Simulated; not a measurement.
# CuO2Cr, r2SCAN +U: a self-consistent calculation at fixed positions

Program: an electronic-structure code (development build), plane waves with its own PAW datasets. The cell matches entry 8104066 of the Crystallography Open Database, at 1.030 times its volume per atom.

## Input

Lengths are in Å, energies in eV and positions fractional. Keys for the starting density, mixing and convergence are left out.

```yaml
crystal:
  lattice:
    - [1.50149508, 0.86689198, 5.75672426]
    - [-1.50149508, 0.86689198, 5.75672426]
    - [0.0, -1.73377385, 5.75672426]
  atoms:
    - { symbol: Cu, position: [0.0, 0.0, 0.0], spin: 1.0 }
    - { symbol: O, position: [0.10792, 0.10792, 0.10792], spin: 0.0 }
    - { symbol: O, position: [0.89208, 0.89208, 0.89208], spin: 0.0 }
    - { symbol: Cr, position: [0.5, 0.5, 0.5], spin: -3.0 }
kpoints:
  mp_grid: { grid: [7, 7, 7], shift: [0.5, 0.5, 0.5] }
magnetization:
  spin_polarized: true
scf:
  occupations: { method: cold, width: 0.2808 }
hamiltonian:
  pseudopotentials: { kind: paw }
  xc: r2scan
  hubbard:
    projectors: atomic
    sites:
      - { species: Cr, l: d, u_eff: 3.21 }
      - { species: Cu, l: d, u_eff: 3.56 }
basis:
  ecutwfc: 500
```

## Result

- Free energy: -11150.2590 eV per cell, -2787.5648 eV per atom (its zero depends on the PAW datasets)
- Energy extrapolated to zero smearing: -11150.2590 eV per cell
- Valence electrons: 45
- k-points at the start of the run: 44
- Spin: collinear
- Total spin moment of the cell: about -3.0 μB

Electrons near each atom are the smooth valence density's integral over a sphere (radii in Å: Cu 1.40, O 0.95, Cr 1.40). The spheres may overlap, only waves up to 11 Å⁻¹ are summed, and the values aren't ionic charges. The spin moments are the program's own, from other spheres that don't overlap.

| Atom | Electrons | Spin moment, μB |
|---|---|---|
| Cu 1 | 18.87 | 0.01 |
| O 2 | 5.79 | 0.04 |
| O 3 | 5.79 | 0.04 |
| Cr 4 | 13.91 | -2.55 |

Long-wave Fourier components of the smooth valence density, as its integral over the cell times exp(-iG·r), in electrons:

| h k l | d, Å | Re | Im |
|---|---|---|---|
| 1 1 1 | 5.757 | 0.29 | 0.00 |
| 2 2 2 | 2.878 | 18.1 | 0.00 |
| 1 0 0 | 2.572 | 11.4 | 0.00 |
| 0 1 0 | 2.572 | 11.4 | 0.00 |
| 0 0 1 | 2.572 | 11.4 | 0.00 |
| 1 0 1 | 2.490 | 23.0 | 0.00 |
| 1 1 0 | 2.490 | 23.0 | 0.00 |
| 0 1 1 | 2.490 | 23.0 | 0.00 |
| 2 1 1 | 2.228 | 13.5 | 0.00 |
| 1 2 1 | 2.228 | 13.5 | 0.00 |
| 1 1 2 | 2.228 | 13.5 | 0.00 |
| 2 2 1 | 2.078 | -1.30 | 0.00 |
| 2 1 2 | 2.078 | -1.30 | 0.00 |
| 1 2 2 | 2.078 | -1.30 | 0.00 |

This state isn't known to be the ground state.
